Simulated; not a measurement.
# Ni2Cr4Se8, r2SCAN: a self-consistent calculation at fixed positions

Program: an electronic-structure code (development build), plane waves with its own PAW datasets. The cell is a known structure type with other elements put in, then strained and with its atoms displaced. It was generated, and needn't be a real material.

## Input

Lengths are in Å, energies in eV and positions fractional. Keys for the starting density, mixing and convergence are left out.

```yaml
crystal:
  lattice:
    - [-0.048697, 5.188037, 5.335408]
    - [5.44678, -0.207476, 5.494187]
    - [5.299791, 5.199826, -0.060487]
  atoms:
    - { symbol: Ni, position: [0.017206, 0.99433, 0.002463] }
    - { symbol: Ni, position: [0.249039, 0.258236, 0.249823] }
    - { symbol: Cr, position: [0.638456, 0.609811, 0.629683] }
    - { symbol: Cr, position: [0.115198, 0.607419, 0.625811] }
    - { symbol: Cr, position: [0.608675, 0.632141, 0.15594] }
    - { symbol: Cr, position: [0.607478, 0.117517, 0.643901] }
    - { symbol: Se, position: [0.36226, 0.383875, 0.393006] }
    - { symbol: Se, position: [0.428572, 0.856758, 0.864915] }
    - { symbol: Se, position: [0.35994, 0.350047, 0.889596] }
    - { symbol: Se, position: [0.860937, 0.394616, 0.88971] }
    - { symbol: Se, position: [0.84776, 0.371338, 0.393153] }
    - { symbol: Se, position: [0.857501, 0.864975, 0.89389] }
    - { symbol: Se, position: [0.362182, 0.850684, 0.404675] }
    - { symbol: Se, position: [0.877226, 0.844129, 0.403012] }
kpoints:
  mp_grid: { grid: [3, 3, 3], shift: [0.5, 0.0, 0.5] }
magnetization:
  spin_polarized: false
scf:
  occupations: { method: fermi_dirac }
  lower_state_search: "off"
hamiltonian:
  pseudopotentials: { kind: paw }
  xc: r2scan
basis:
  ecutwfc: 500
```

## Result

- Free energy: -69045.7704 eV per cell, -4931.8407 eV per atom (its zero depends on the PAW datasets)
- Energy extrapolated to zero smearing: -69045.3764 eV per cell
- Valence electrons: 220
- k-points at the start of the run: 14
- Spin: not polarised

Electrons near each atom are the smooth valence density's integral over a sphere (radii in Å: Ni 1.38, Cr 1.40, Se 1.40). The spheres may overlap, only waves up to 11 Å⁻¹ are summed, and the values aren't ionic charges.

| Atom | Electrons |
|---|---|
| Ni 1 | 17.29 |
| Ni 2 | 17.55 |
| Cr 3 | 13.03 |
| Cr 4 | 13.13 |
| Cr 5 | 13.11 |
| Cr 6 | 13.06 |
| Se 7 | 15.08 |
| Se 8 | 15.09 |
| Se 9 | 15.06 |
| Se 10 | 15.01 |
| Se 11 | 15.03 |
| Se 12 | 14.97 |
| Se 13 | 15.00 |
| Se 14 | 15.04 |

Long-wave Fourier components of the smooth valence density, as the integral over the cell of the density times exp(-iG·r), in electrons:

| h k l | d, Å | Re | Im |
|---|---|---|---|
| 0 1 0 | 6.409 | -8.34 | 5.71 |
| 0 0 1 | 6.180 | -4.62 | 4.27 |
| 1 0 0 | 6.164 | -5.34 | 3.27 |
| 1 1 1 | 6.085 | -6.56 | -10.1 |
| 1 1 0 | 5.441 | -9.57 | -0.60 |
| 0 1 1 | 5.394 | 5.44 | 0.75 |
| 1 0 1 | 5.292 | -4.64 | -1.39 |
| 0 1 -1 | 3.872 | 31.6 | -6.92 |
| 1 2 1 | 3.864 | 29.2 | 5.07 |
| 1 -1 0 | 3.848 | 30.7 | -0.97 |
| 1 0 -1 | 3.799 | 30.5 | 4.41 |
| 2 1 1 | 3.719 | 31.0 | 1.37 |
| 1 1 2 | 3.711 | 29.9 | 1.22 |
| 1 2 0 | 3.335 | 29.0 | 28.1 |

This state isn't known to be the ground state. Spin polarisation was switched off, and a magnetic state may lie much lower.
